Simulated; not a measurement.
# CrS2Li, a composed functional: a self-consistent calculation at fixed positions

Program: an electronic-structure code (development build), plane waves with its own PAW datasets. The cell is strained, with displaced atoms. It was generated, and needn't be a real material.

## Input

Lengths are in Å, energies in eV and positions fractional. Keys for the starting density, mixing and convergence are left out.

```yaml
crystal:
  lattice:
    - [1.830397, 3.042966, -0.083242]
    - [-1.746444, 2.994495, -0.068396]
    - [-0.025862, -0.152501, 6.331297]
  atoms:
    - { symbol: Cr, position: [0.977189, 0.991696, 0.005944], spin: 3.0 }
    - { symbol: S, position: [0.280477, 0.343589, 0.224391] }
    - { symbol: S, position: [0.543158, 0.654959, 0.742788] }
    - { symbol: Li, position: [0.011679, 0.959985, 0.463976] }
kpoints:
  mp_grid: { grid: [6, 6, 3], shift: [0, 0, 0] }
magnetization:
  spin_polarized: true
scf:
  occupations: { method: fermi_dirac }
hamiltonian:
  pseudopotentials: { kind: paw }
  xc: { exchange: pbesol, correlation: pbesol, exx: { coeff: 0.381 } }
basis:
  ecutwfc: 420
```

## Result

- Free energy: -5356.0312 eV per cell, -1339.0078 eV per atom (its zero depends on the PAW datasets)
- Energy extrapolated to zero smearing: -5356.0312 eV per cell
- Valence electrons: 29
- k-points at the start of the run: 56
- Spin: collinear
- Total spin moment of the cell: about 3.0 μB

Electrons near each atom are the smooth valence density's integral over a sphere (radii in Å: Cr 1.40, S 1.32, Li 1.40). The spheres may overlap, only waves up to 11 Å⁻¹ are summed, and the values aren't ionic charges. The spin moments are the program's own, from other spheres that don't overlap.

| Atom | Electrons | Spin moment, μB |
|---|---|---|
| Cr 1 | 13.00 | 2.95 |
| S 2 | 5.46 | -0.10 |
| S 3 | 5.31 | -0.15 |
| Li 4 | 2.80 | -0.01 |

Long-wave Fourier components of the smooth valence density, as the integral over the cell of the density times exp(-iG·r), in electrons:

| h k l | d, Å | Re | Im |
|---|---|---|---|
| 0 0 1 | 6.325 | 10.6 | -0.91 |
| 0 0 2 | 3.163 | 5.54 | -1.08 |
| 1 0 0 | 3.113 | 7.98 | -0.87 |
| 0 1 0 | 3.040 | 8.08 | 0.93 |
| 1 1 0 | 3.015 | 9.87 | 1.50 |
| 1 0 -1 | 2.829 | 10.0 | 3.59 |
| 1 1 -1 | 2.775 | 2.77 | 0.11 |
| 0 1 -1 | 2.760 | 10.5 | 0.37 |
| 1 0 1 | 2.759 | 4.21 | -1.53 |
| 0 1 1 | 2.720 | 3.37 | -1.07 |
| 1 1 1 | 2.671 | 9.99 | 3.09 |
| 1 0 -2 | 2.255 | 10.4 | 1.46 |
| 1 1 -2 | 2.238 | 8.89 | 1.58 |
| 0 1 -2 | 2.212 | 10.3 | 0.36 |

This state isn't known to be the ground state. A hybrid can settle in a wrong state on a partly filled d or f shell, so these values are doubtful.
